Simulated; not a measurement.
# Zn2C2O6, PBE: a self-consistent calculation at fixed positions

Program: an electronic-structure code (development build), plane waves with its own PAW datasets. The cell is strained, with displaced atoms. It was generated, and needn't be a real material.

## Input

Lengths are in Å, energies in eV and positions fractional. Keys for the starting density, mixing and convergence are left out.

```yaml
crystal:
  lattice:
    - [4.701645, 0.071752, 0.017649]
    - [-2.288684, 4.091547, 0.071464]
    - [-2.311112, 1.439725, 5.161181]
  atoms:
    - { symbol: Zn, position: [0.006632, 0.01272, 0.980415] }
    - { symbol: Zn, position: [0.500888, 0.515213, 0.493508] }
    - { symbol: C, position: [0.248867, 0.760327, 0.741412] }
    - { symbol: C, position: [0.779302, 0.25426, 0.237342] }
    - { symbol: O, position: [0.588516, 0.779897, 0.770548] }
    - { symbol: O, position: [0.30583, 0.034629, 0.753211] }
    - { symbol: O, position: [0.006492, 0.524884, 0.757951] }
    - { symbol: O, position: [0.48187, 0.244909, 0.262619] }
    - { symbol: O, position: [0.761353, 0.972646, 0.253023] }
    - { symbol: O, position: [0.99512, 0.501445, 0.253773] }
kpoints:
  mp_grid: { grid: [5, 5, 4], shift: [0.5, 0.5, 0.5] }
magnetization:
  spin_polarized: false
scf:
  occupations: { method: fermi_dirac }
  lower_state_search: "off"
hamiltonian:
  pseudopotentials: { kind: paw }
  xc: pbe
basis:
  ecutwfc: 420
```

## Result

- Free energy: -10540.5704 eV per cell, -1054.0570 eV per atom (its zero depends on the PAW datasets)
- Energy extrapolated to zero smearing: -10540.5704 eV per cell
- Valence electrons: 68
- k-points at the start of the run: 50
- Spin: not polarised

Electrons near each atom are the smooth valence density's integral over a sphere (radii in Å: Zn 1.40, C 1.06, O 0.95). The spheres may overlap, only waves up to 11 Å⁻¹ are summed, and the values aren't ionic charges.

| Atom | Electrons |
|---|---|
| Zn 1 | 11.28 |
| Zn 2 | 11.18 |
| C 3 | 6.30 |
| C 4 | 6.36 |
| O 5 | 5.75 |
| O 6 | 6.09 |
| O 7 | 6.16 |
| O 8 | 5.77 |
| O 9 | 6.02 |
| O 10 | 6.21 |

Long-wave Fourier components of the smooth valence density, as the integral over the cell of the density times exp(-iG·r), in electrons:

| h k l | d, Å | Re | Im |
|---|---|---|---|
| 0 0 1 | 5.140 | 0.44 | 0.77 |
| 1 0 0 | 4.021 | -0.28 | 2.02 |
| 0 1 0 | 3.946 | 1.16 | 0.66 |
| 1 -1 -1 | 3.913 | -1.10 | 0.06 |
| 0 1 1 | 3.696 | 4.79 | 1.63 |
| 1 0 -1 | 3.608 | 6.64 | 0.30 |
| 1 -1 0 | 3.553 | 6.45 | 0.17 |
| 1 0 1 | 2.857 | 25.9 | -0.16 |
| 1 -1 -2 | 2.805 | 26.0 | -0.94 |
| 0 1 -1 | 2.763 | 26.6 | -2.91 |
| 0 0 2 | 2.570 | -12.0 | 4.61 |
| 0 1 2 | 2.517 | -1.37 | 0.96 |
| 1 0 -2 | 2.443 | -0.05 | -2.16 |
| 1 -1 1 | 2.434 | 0.86 | 0.49 |

This state isn't known to be the ground state.
